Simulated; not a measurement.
# B7Au4, PBE: a self-consistent calculation at fixed positions

Program: an electronic-structure code (development build), plane waves with its own PAW datasets. The cell is a crystal's, with a point defect. It was generated, and needn't be a real material.

## Input

Lengths are in Å, energies in eV and positions fractional. Keys for the starting density, mixing and convergence are left out.

```yaml
crystal:
  lattice:
    - [4.623027, 2.625347, 0.239384]
    - [-3.060321, 5.213114, -0.01243]
    - [0.13766, 0.071433, 3.679646]
  atoms:
    - { symbol: B, position: [0.180953, 0.261954, 0.511961] }
    - { symbol: B, position: [0.180532, 0.750323, 0.480002] }
    - { symbol: B, position: [0.653679, 0.997322, 0.491605] }
    - { symbol: B, position: [0.662213, 0.500512, 0.513503] }
    - { symbol: B, position: [0.335294, 0.493539, 0.507449] }
    - { symbol: B, position: [0.849579, 0.260849, 0.499253] }
    - { symbol: B, position: [0.850335, 0.741182, 0.503257] }
    - { symbol: Au, position: [0.985329, 0.997632, 0.018151] }
    - { symbol: Au, position: [0.010966, 0.498024, 0.000425] }
    - { symbol: Au, position: [0.480854, 0.240928, 0.006411] }
    - { symbol: Au, position: [0.515996, 0.736171, 0.988622] }
kpoints:
  mp_grid: { grid: [4, 3, 5], shift: [0.5, 0.5, 0.5] }
magnetization:
  spin_polarized: false
scf:
  occupations: { method: fermi_dirac }
  lower_state_search: "off"
hamiltonian:
  pseudopotentials: { kind: paw }
  xc: pbe
basis:
  ecutwfc: 420
```

## Result

- Free energy: -53678.7921 eV per cell, -4879.8902 eV per atom (its zero depends on the PAW datasets)
- Energy extrapolated to zero smearing: -53678.7463 eV per cell
- Valence electrons: 97
- k-points at the start of the run: 30
- Spin: not polarised

Electrons near each atom are the smooth valence density's integral over a sphere (radii in Å: B 1.15, Au 1.40). The spheres may overlap, only waves up to 11 Å⁻¹ are summed, and the values aren't ionic charges.

| Atom | Electrons |
|---|---|
| B 1 | 3.07 |
| B 2 | 2.84 |
| B 3 | 2.71 |
| B 4 | 3.24 |
| B 5 | 3.40 |
| B 6 | 3.09 |
| B 7 | 3.16 |
| Au 8 | 17.93 |
| Au 9 | 18.03 |
| Au 10 | 17.94 |
| Au 11 | 17.98 |

Long-wave Fourier components of the smooth valence density, as its integral over the cell times exp(-iG·r), in electrons:

| h k l | d, Å | Re | Im |
|---|---|---|---|
| 0 1 0 | 6.044 | -3.50 | -0.06 |
| 1 0 0 | 5.301 | 1.07 | 1.51 |
| 1 -1 0 | 4.014 | 4.41 | 3.53 |
| 1 1 0 | 3.958 | -2.14 | 3.64 |
| 0 0 1 | 3.669 | 41.6 | -1.08 |
| 1 0 1 | 3.148 | -0.71 | -2.84 |
| 0 1 -1 | 3.140 | 2.67 | 1.79 |
| 0 1 1 | 3.132 | 0.50 | -1.69 |
| 0 2 0 | 3.022 | -1.05 | -2.32 |
| 1 0 -1 | 2.901 | -0.47 | 0.85 |
| 1 -1 1 | 2.804 | 0.92 | -0.21 |
| 1 1 1 | 2.779 | -1.13 | -0.67 |
| 2 0 0 | 2.651 | 37.2 | 0.37 |
| 1 -2 0 | 2.642 | 36.8 | -2.11 |

This state isn't known to be the ground state.
